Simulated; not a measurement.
# RhLa, PBE: a self-consistent calculation at fixed positions

Program: an electronic-structure code (development build), plane waves with its own PAW datasets. The cell is a known structure type with other elements put in, then strained and with its atoms displaced. It was generated, and needn't be a real material.

## Input

Lengths are in Å, energies in eV and positions fractional. Keys for the starting density, mixing and convergence are left out.

```yaml
crystal:
  lattice:
    - [3.704989, -0.000891, -0.000378]
    - [-0.000891, 3.703759, -0.000394]
    - [-0.000378, -0.000394, 3.704261]
  atoms:
    - { symbol: Rh, position: [0.001984, 0.938413, 0.041294] }
    - { symbol: La, position: [0.48001, 0.544533, 0.554072] }
kpoints:
  mp_grid: { grid: [5, 5, 5], shift: [0.5, 0.5, 0.5] }
magnetization:
  spin_polarized: false
scf:
  occupations: { method: fermi_dirac }
  lower_state_search: "off"
hamiltonian:
  pseudopotentials: { kind: paw }
  xc: pbe
basis:
  ecutwfc: 420
```

## Result

- Free energy: -12654.0284 eV per cell, -6327.0142 eV per atom (its zero depends on the PAW datasets)
- Energy extrapolated to zero smearing: -12653.9996 eV per cell
- Valence electrons: 28
- k-points at the start of the run: 63
- Spin: not polarised

Electrons near each atom are the smooth valence density's integral over a sphere (radii in Å: Rh 1.40, La 1.40). The spheres may overlap, only waves up to 11 Å⁻¹ are summed, and the values aren't ionic charges.

| Atom | Electrons |
|---|---|
| Rh 1 | 16.14 |
| La 2 | 8.27 |

Long-wave Fourier components of the smooth valence density, as its integral over the cell times exp(-iG·r), in electrons:

| h k l | d, Å | Re | Im |
|---|---|---|---|
| 1 0 0 | 3.705 | 7.14 | -0.85 |
| 0 0 1 | 3.704 | 6.99 | -1.39 |
| 0 1 0 | 3.704 | 6.34 | 6.29 |
| 1 -1 0 | 2.620 | 11.5 | -2.48 |
| 1 0 -1 | 2.620 | 11.9 | 3.67 |
| 0 1 -1 | 2.619 | 10.6 | 5.89 |
| 1 0 1 | 2.619 | 12.1 | -3.19 |
| 0 1 1 | 2.619 | 11.9 | -0.56 |
| 1 1 0 | 2.619 | 11.8 | 2.99 |
| 1 -1 1 | 2.139 | 3.93 | -4.60 |
| 1 -1 -1 | 2.139 | 5.87 | -2.29 |
| 1 1 -1 | 2.139 | 4.07 | 4.00 |
| 1 1 1 | 2.138 | 5.63 | 1.72 |
| 2 0 0 | 1.853 | 6.79 | 0.09 |

This state isn't known to be the ground state.
